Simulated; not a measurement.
# Pd2F4, PBEsol with spin-orbit coupling: a self-consistent calculation at fixed positions

Program: an electronic-structure code (development build), plane waves with its own PAW datasets. The cell matches entry 9009078 of the Crystallography Open Database, at 0.980 times its volume per atom.

## Input

Lengths are in Å, energies in eV and positions fractional. Keys for the starting density, mixing and convergence are left out.

```yaml
crystal:
  lattice:
    - [4.89702337, 0.0, 0.0]
    - [0.0, 4.89702337, 0.0]
    - [0.0, 0.0, 3.34379998]
  atoms:
    - { symbol: Pd, position: [0.0, 0.0, 0.0], spin: 1, spin_axis: [1.0, 0.0, 0.0] }
    - { symbol: Pd, position: [0.5, 0.5, 0.5], spin: 1, spin_axis: [1.0, 0.0, 0.0] }
    - { symbol: F, position: [0.302, 0.302, 0.0] }
    - { symbol: F, position: [0.198, 0.802, 0.5] }
    - { symbol: F, position: [0.698, 0.698, 0.0] }
    - { symbol: F, position: [0.802, 0.198, 0.5] }
kpoints:
  mp_grid: { grid: [4, 4, 5], shift: [0.0, 0.0, 0.5] }
magnetization:
  noncollinear: true
  spin_orbit: true
scf:
  occupations: { method: fermi_dirac }
hamiltonian:
  pseudopotentials: { kind: paw_fr }
  xc: pbesol
basis:
  ecutwfc: 420
```

## Result

- Free energy: -17014.2165 eV per cell, -2835.7027 eV per atom (its zero depends on the PAW datasets)
- Energy extrapolated to zero smearing: -17014.1866 eV per cell
- Valence electrons: 64
- k-points at the start of the run: 27
- Spin: spinor wavefunctions
- Total spin moment of the cell: about (0.0, 0.0, 0.0) μB

Electrons near each atom are the smooth valence density's integral over a sphere (radii in Å: Pd 1.40, F 0.96). The spheres may overlap, only waves up to 11 Å⁻¹ are summed, and the values aren't ionic charges. The spin moments are the program's own, under a smooth weight round each atom that overlaps its neighbours', so an atom can show some of a neighbour's spin and they needn't add up to the total.

| Atom | Electrons | Spin moment (x, y, z), μB |
|---|---|---|
| Pd 1 | 17.11 | 0.00, 0.89, 0.00 |
| Pd 2 | 17.11 | 0.00, -0.89, 0.00 |
| F 3 | 6.66 | 0.00, -0.09, 0.00 |
| F 4 | 6.66 | 0.00, 0.09, 0.00 |
| F 5 | 6.66 | 0.00, -0.09, 0.00 |
| F 6 | 6.66 | 0.00, 0.09, 0.00 |

Long-wave Fourier components of the smooth valence density, as its integral over the cell times exp(-iG·r), in electrons:

| h k l | d, Å | Re | Im |
|---|---|---|---|
| 1 1 0 | 3.463 | 27.7 | 0.00 |
| 1 -1 0 | 3.463 | 27.7 | 0.00 |
| 0 1 1 | 2.761 | 15.0 | 0.00 |
| 0 1 -1 | 2.761 | 15.0 | 0.00 |
| 1 0 1 | 2.761 | 15.0 | 0.00 |
| 1 0 -1 | 2.761 | 15.0 | 0.00 |
| 0 2 0 | 2.449 | 4.18 | 0.00 |
| 2 0 0 | 2.449 | 4.18 | 0.00 |
| 1 1 1 | 2.405 | -16.8 | 0.00 |
| 1 1 -1 | 2.405 | -16.8 | 0.00 |
| 1 -1 1 | 2.405 | 16.8 | 0.00 |
| 1 -1 -1 | 2.405 | 16.8 | 0.00 |
| 1 2 0 | 2.190 | 10.0 | 0.00 |
| 1 -2 0 | 2.190 | -10.0 | 0.00 |

This state isn't known to be the ground state.
